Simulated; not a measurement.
# O4S4Pr4Cu4, r2SCAN +U: a self-consistent calculation at fixed positions

Program: an electronic-structure code (development build), plane waves with its own PAW datasets. The cell is a slab in vacuum. It was generated, and needn't be a real material.

## Input

Lengths are in Å, energies in eV and positions fractional. Keys for the starting density, mixing and convergence are left out.

```yaml
crystal:
  lattice:
    - [8.402513, 0.0, 0.0]
    - [0.01287, 3.930267, 0.0]
    - [0.0, 0.0, 19.991578]
  atoms:
    - { symbol: O, position: [0.998591, 0.762146, 0.048257] }
    - { symbol: O, position: [0.989458, 0.738795, 0.24005] }
    - { symbol: O, position: [0.999423, 0.25266, 0.145082] }
    - { symbol: O, position: [0.997073, 0.250322, 0.342003] }
    - { symbol: S, position: [0.672358, 0.229362, 0.047254] }
    - { symbol: S, position: [0.659004, 0.251998, 0.245435] }
    - { symbol: S, position: [0.32968, 0.76299, 0.145282] }
    - { symbol: S, position: [0.326725, 0.741498, 0.342266] }
    - { symbol: Pr, position: [0.139484, 0.258116, 0.052872] }
    - { symbol: Pr, position: [0.150022, 0.257244, 0.242823] }
    - { symbol: Pr, position: [0.852771, 0.740339, 0.148131] }
    - { symbol: Pr, position: [0.851749, 0.739643, 0.343474] }
    - { symbol: Cu, position: [0.49319, 0.746833, 0.048007] }
    - { symbol: Cu, position: [0.496973, 0.75041, 0.24541] }
    - { symbol: Cu, position: [0.499745, 0.253521, 0.142826] }
    - { symbol: Cu, position: [0.499497, 0.260214, 0.342484] }
kpoints:
  mp_grid: { grid: [2, 5, 1], shift: [0.5, 0.0, 0.0] }
magnetization:
  spin_polarized: false
scf:
  occupations: { method: cold, width: 0.2802 }
hamiltonian:
  pseudopotentials: { kind: paw }
  xc: r2scan
  hubbard:
    projectors: all-electron-ortho-atomic
    sites:
      - { species: Cu, l: d, u_eff: 3.73 }
      - { species: Pr, l: f, u_eff: 2.5 }
basis:
  ecutwfc: 500
```

## Result

- Free energy: -60226.9408 eV per cell, -3764.1838 eV per atom (its zero depends on the PAW datasets)
- Energy extrapolated to zero smearing: -60226.9408 eV per cell
- Valence electrons: 176
- k-points at the start of the run: 5
- Spin: not polarised

Electrons near each atom are the smooth valence density's integral over a sphere (radii in Å: O 0.95, S 1.32, Pr 1.40, Cu 1.40). The spheres may overlap, only waves up to 11 Å⁻¹ are summed, and the values aren't ionic charges.

| Atom | Electrons |
|---|---|
| O 1 | 5.68 |
| O 2 | 5.77 |
| O 3 | 5.80 |
| O 4 | 5.67 |
| S 5 | 5.28 |
| S 6 | 5.46 |
| S 7 | 5.48 |
| S 8 | 5.31 |
| Pr 9 | 10.48 |
| Pr 10 | 10.38 |
| Pr 11 | 10.51 |
| Pr 12 | 10.38 |
| Cu 13 | 18.41 |
| Cu 14 | 18.66 |
| Cu 15 | 18.63 |
| Cu 16 | 18.46 |

Eigenvalues of the Hubbard occupation matrices (for one spin):

- Pr 9 4f: 0.01 0.01 0.02 0.02 0.03 0.03 0.99
- Pr 10 4f: 0.01 0.01 0.01 0.02 0.02 0.03 0.99
- Pr 11 4f: 0.01 0.01 0.01 0.02 0.02 0.03 0.98
- Pr 12 4f: 0.01 0.01 0.02 0.02 0.02 0.04 0.99
- Cu 13 3d: 0.98 0.98 0.99 0.99 0.99
- Cu 14 3d: 0.98 0.98 0.98 0.99 0.99
- Cu 15 3d: 0.98 0.98 0.98 0.99 0.99
- Cu 16 3d: 0.98 0.98 0.99 0.99 1.00

Long-wave Fourier components of the smooth valence density, as the integral over the cell of the density times exp(-iG·r), in electrons:

| h k l | d, Å | Re | Im |
|---|---|---|---|
| 0 0 1 | 19.992 | 45.8 | -127 |
| 0 0 2 | 9.996 | -34.6 | -29.6 |
| 1 0 0 | 8.402 | -32.8 | -0.61 |
| 1 0 1 | 7.746 | -7.56 | 19.9 |
| 1 0 -1 | 7.746 | -8.83 | -27.6 |
| 0 0 3 | 6.664 | 21.9 | -15.0 |
| 1 0 2 | 6.432 | 3.51 | 2.80 |
| 1 0 -2 | 6.432 | 9.72 | -6.19 |
| 1 0 3 | 5.221 | -4.85 | 1.81 |
| 1 0 -3 | 5.221 | -7.82 | -3.39 |
| 0 0 4 | 4.998 | -9.11 | -38.1 |
| 1 0 4 | 4.295 | -1.19 | 2.51 |
| 1 0 -4 | 4.295 | 3.51 | -18.0 |
| 2 0 0 | 4.201 | 70.2 | 2.77 |

A later search on this cell and these settings reached a lower state, so the state above isn't the ground state. Spin polarisation was switched off, and a magnetic state may lie much lower.
